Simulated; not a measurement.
# PdRb2Cl6Br, PBE: a self-consistent calculation at fixed positions

Program: an electronic-structure code (development build), plane waves with its own PAW datasets. The cell is a crystal's, with a point defect. It was generated, and needn't be a real material.

## Input

Lengths are in Å, energies in eV and positions fractional. Keys for the starting density, mixing and convergence are left out.

```yaml
crystal:
  lattice:
    - [0.02374, 5.064082, 5.068421]
    - [4.830805, -0.178532, 5.270693]
    - [4.595014, 5.030563, 0.057258]
  atoms:
    - { symbol: Pd, position: [0.009968, 0.002177, 0.978808] }
    - { symbol: Rb, position: [0.246356, 0.240521, 0.263574] }
    - { symbol: Rb, position: [0.751786, 0.738875, 0.753742] }
    - { symbol: Cl, position: [0.742907, 0.251469, 0.250232] }
    - { symbol: Cl, position: [0.256044, 0.735707, 0.251171] }
    - { symbol: Cl, position: [0.233189, 0.756947, 0.756418] }
    - { symbol: Cl, position: [0.765055, 0.247779, 0.753753] }
    - { symbol: Cl, position: [0.22188, 0.276542, 0.75072] }
    - { symbol: Cl, position: [0.756803, 0.753147, 0.240181] }
    - { symbol: Br, position: [0.478143, 0.453641, 0.466408] }
kpoints:
  mp_grid: { grid: [3, 3, 3], shift: [0.0, 0.0, 0.5] }
magnetization:
  spin_polarized: false
scf:
  occupations: { method: fermi_dirac }
  lower_state_search: "off"
hamiltonian:
  pseudopotentials: { kind: paw }
  xc: pbe
basis:
  ecutwfc: 420
```

## Result

- Free energy: -22773.2575 eV per cell, -2277.3257 eV per atom (its zero depends on the PAW datasets)
- Energy extrapolated to zero smearing: -22773.2046 eV per cell
- Valence electrons: 85
- k-points at the start of the run: 14
- Spin: not polarised

Electrons near each atom are the smooth valence density's integral over a sphere (radii in Å: Pd 1.40, Rb 1.40, Cl 1.28, Br 1.40). The spheres may overlap, only waves up to 11 Å⁻¹ are summed, and the values aren't ionic charges.

| Atom | Electrons |
|---|---|
| Pd 1 | 17.32 |
| Rb 2 | 7.45 |
| Rb 3 | 7.45 |
| Cl 4 | 6.49 |
| Cl 5 | 6.24 |
| Cl 6 | 6.32 |
| Cl 7 | 6.22 |
| Cl 8 | 6.28 |
| Cl 9 | 6.19 |
| Br 10 | 6.54 |

Long-wave Fourier components of the smooth valence density, as its integral over the cell times exp(-iG·r), in electrons:

| h k l | d, Å | Re | Im |
|---|---|---|---|
| 0 1 0 | 5.989 | 9.52 | -1.51 |
| 1 1 1 | 5.714 | 12.7 | -1.89 |
| 1 0 0 | 5.676 | 12.6 | -1.55 |
| 0 0 1 | 5.610 | 10.7 | 1.11 |
| 1 1 0 | 5.134 | 17.6 | 0.60 |
| 1 0 1 | 5.131 | 17.7 | 5.94 |
| 0 1 1 | 4.693 | 16.9 | 4.07 |
| 0 1 -1 | 3.678 | 18.1 | 0.04 |
| 2 1 1 | 3.582 | 16.9 | 3.68 |
| 1 2 1 | 3.557 | 16.5 | 5.11 |
| 1 -1 0 | 3.538 | 17.7 | -0.31 |
| 1 1 2 | 3.393 | 16.0 | 5.05 |
| 1 0 -1 | 3.378 | 17.1 | -3.65 |
| 1 2 0 | 3.153 | 9.23 | -3.15 |

This state isn't known to be the ground state.
